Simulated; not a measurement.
# AuOK3, r2SCAN: a self-consistent calculation at fixed positions

Program: an electronic-structure code (development build), plane waves with its own PAW datasets. The cell is strained, with displaced atoms. It was generated, and needn't be a real material.

## Input

Lengths are in Å, energies in eV and positions fractional. Keys for the starting density, mixing and convergence are left out.

```yaml
crystal:
  lattice:
    - [5.222472, -0.00166, 0.00164]
    - [-0.00166, 5.216015, -0.001916]
    - [0.00164, -0.001916, 5.222805]
  atoms:
    - { symbol: Au, position: [0.003361, 0.986784, 0.012668] }
    - { symbol: O, position: [0.494169, 0.528729, 0.500825] }
    - { symbol: K, position: [0.493803, 0.505237, 0.99152] }
    - { symbol: K, position: [0.979567, 0.50118, 0.48921] }
    - { symbol: K, position: [0.499703, 0.99005, 0.483273] }
kpoints:
  mp_grid: { grid: [4, 4, 4], shift: [0.5, 0.5, 0.5] }
magnetization:
  spin_polarized: false
scf:
  occupations: { method: methfessel_paxton, width: 0.0762 }
  lower_state_search: "off"
hamiltonian:
  pseudopotentials: { kind: paw }
  xc: r2scan
basis:
  ecutwfc: 500
```

## Result

- Free energy: -18360.9560 eV per cell, -3672.1912 eV per atom (its zero depends on the PAW datasets)
- Energy extrapolated to zero smearing: -18360.9560 eV per cell
- Valence electrons: 52
- k-points at the start of the run: 32
- Spin: not polarised

Electrons near each atom are the smooth valence density's integral over a sphere (radii in Å: Au 1.40, O 0.95, K 1.40). The spheres may overlap, only waves up to 11 Å⁻¹ are summed, and the values aren't ionic charges.

| Atom | Electrons |
|---|---|
| Au 1 | 17.79 |
| O 2 | 5.58 |
| K 3 | 7.88 |
| K 4 | 7.88 |
| K 5 | 7.91 |

Long-wave Fourier components of the smooth valence density, as the integral over the cell of the density times exp(-iG·r), in electrons:

| h k l | d, Å | Re | Im |
|---|---|---|---|
| 0 0 1 | 5.223 | 3.11 | -2.12 |
| 1 0 0 | 5.223 | 3.07 | 0.04 |
| 0 1 0 | 5.216 | 3.16 | 3.13 |
| 1 0 1 | 3.694 | 13.3 | -2.28 |
| 0 1 -1 | 3.692 | 13.0 | 1.65 |
| 1 0 -1 | 3.692 | 13.2 | 0.16 |
| 1 -1 0 | 3.692 | 13.1 | -0.31 |
| 1 1 0 | 3.689 | 13.2 | -0.94 |
| 0 1 1 | 3.689 | 13.2 | -1.67 |
| 1 -1 1 | 3.016 | 22.3 | -1.25 |
| 1 1 -1 | 3.014 | 22.4 | 2.12 |
| 1 -1 -1 | 3.013 | 22.5 | -1.70 |
| 1 1 1 | 3.013 | 22.4 | 2.57 |
| 0 0 2 | 2.611 | 27.3 | 0.30 |

This state isn't known to be the ground state.
